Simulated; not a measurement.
# Si2Ag, PBE: a self-consistent calculation at fixed positions

Program: an electronic-structure code (development build), plane waves with its own PAW datasets. The cell is a known structure type with other elements put in, at an estimated volume. It was generated, and needn't be a real material.

## Input

Lengths are in Å, energies in eV and positions fractional. Keys for the starting density, mixing and convergence are left out.

```yaml
crystal:
  lattice:
    - [3.474109, 0.0, 0.0]
    - [-1.737054, 3.008671, 0.0]
    - [0.0, 0.0, 3.752037]
  atoms:
    - { symbol: Si, position: [0.3333, 0.6667, 0.5] }
    - { symbol: Si, position: [0.6666, 0.3333, 0.5] }
    - { symbol: Ag, position: [0.0, 0.0, 0.0] }
kpoints:
  mp_grid: { grid: [6, 6, 5], shift: [0.0, 0.0, 0.0] }
magnetization:
  spin_polarized: false
scf:
  occupations: { method: fermi_dirac, width: 0.019 }
  lower_state_search: "off"
hamiltonian:
  pseudopotentials: { kind: paw }
  xc: pbe
basis:
  ecutwfc: 420
```

## Result

- Free energy: -8857.8374 eV per cell, -2952.6125 eV per atom (its zero depends on the PAW datasets)
- Energy extrapolated to zero smearing: -8857.8368 eV per cell
- Valence electrons: 27
- k-points at the start of the run: 39
- Spin: not polarised

Electrons near each atom are the smooth valence density's integral over a sphere (radii in Å: Si 1.40, Ag 1.40). The spheres may overlap, only waves up to 11 Å⁻¹ are summed, and the values aren't ionic charges.

| Atom | Electrons |
|---|---|
| Si 1 | 4.61 |
| Si 2 | 4.61 |
| Ag 3 | 18.36 |

Long-wave Fourier components of the smooth valence density, as its integral over the cell times exp(-iG·r), in electrons:

| h k l | d, Å | Re | Im |
|---|---|---|---|
| 0 0 1 | 3.752 | 10.7 | 0.00 |
| 0 1 0 | 3.009 | 11.5 | 0.00 |
| 1 0 0 | 3.009 | 11.5 | 0.00 |
| 1 -1 0 | 3.009 | 11.5 | 0.00 |
| 0 1 1 | 2.347 | 10.6 | 0.00 |
| 0 1 -1 | 2.347 | 10.6 | 0.00 |
| 1 0 1 | 2.347 | 10.6 | 0.00 |
| 1 0 -1 | 2.347 | 10.6 | 0.00 |
| 1 -1 1 | 2.347 | 10.6 | 0.00 |
| 1 -1 -1 | 2.347 | 10.6 | 0.00 |
| 0 0 2 | 1.876 | 7.73 | 0.00 |
| 1 1 0 | 1.737 | 6.25 | 0.00 |
| 1 -2 0 | 1.737 | 6.25 | 0.00 |
| 2 -1 0 | 1.737 | 6.25 | 0.00 |

This state isn't known to be the ground state.
